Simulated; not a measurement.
# BTbRh3, PBE: a self-consistent calculation at fixed positions

Program: an electronic-structure code (development build), plane waves with its own PAW datasets. The cell is a known structure type with other elements put in, then strained and with its atoms displaced. It was generated, and needn't be a real material.

## Input

Lengths are in Å, energies in eV and positions fractional. Keys for the starting density, mixing and convergence are left out.

```yaml
crystal:
  lattice:
    - [4.111486, -0.068418, 0.010992]
    - [-0.068418, 4.229152, 0.003945]
    - [0.010992, 0.003945, 4.162781]
  atoms:
    - { symbol: B, position: [0.489691, 0.466072, 0.499956] }
    - { symbol: Tb, position: [0.03765, 0.952103, 0.012091] }
    - { symbol: Rh, position: [0.980325, 0.518966, 0.508001] }
    - { symbol: Rh, position: [0.496351, 0.990402, 0.457987] }
    - { symbol: Rh, position: [0.498359, 0.510213, 0.966903] }
kpoints:
  mp_grid: { grid: [5, 4, 4], shift: [0.0, 0.5, 0.5] }
magnetization:
  spin_polarized: false
scf:
  occupations: { method: fermi_dirac }
  lower_state_search: "off"
hamiltonian:
  pseudopotentials: { kind: paw }
  xc: pbe
basis:
  ecutwfc: 420
```

## Result

- Free energy: -29305.8253 eV per cell, -5861.1651 eV per atom (its zero depends on the PAW datasets)
- Energy extrapolated to zero smearing: -29305.3652 eV per cell
- Valence electrons: 73
- k-points at the start of the run: 40
- Spin: not polarised

Electrons near each atom are the smooth valence density's integral over a sphere (radii in Å: B 1.15, Tb 1.40, Rh 1.40). The spheres may overlap, only waves up to 11 Å⁻¹ are summed, and the values aren't ionic charges.

| Atom | Electrons |
|---|---|
| B 1 | 3.54 |
| Tb 2 | 17.10 |
| Rh 3 | 16.56 |
| Rh 4 | 16.50 |
| Rh 5 | 16.56 |

Long-wave Fourier components of the smooth valence density, as its integral over the cell times exp(-iG·r), in electrons:

| h k l | d, Å | Re | Im |
|---|---|---|---|
| 0 1 0 | 4.227 | -1.42 | 7.11 |
| 0 0 1 | 4.163 | -0.76 | -1.13 |
| 1 0 0 | 4.110 | -1.38 | -2.28 |
| 1 -1 0 | 2.996 | 0.88 | -7.59 |
| 0 1 1 | 2.969 | 2.42 | -3.85 |
| 0 1 -1 | 2.963 | 1.97 | 8.87 |
| 1 0 1 | 2.933 | 1.49 | -3.55 |
| 1 0 -1 | 2.917 | 2.10 | -3.97 |
| 1 1 0 | 2.900 | 2.11 | -0.37 |
| 1 -1 1 | 2.435 | 32.3 | 0.72 |
| 1 -1 -1 | 2.429 | 32.8 | -5.35 |
| 1 1 1 | 2.385 | 33.4 | 3.48 |
| 1 1 -1 | 2.373 | 33.3 | -2.20 |
| 0 2 0 | 2.114 | 28.7 | 3.16 |

This state isn't known to be the ground state.
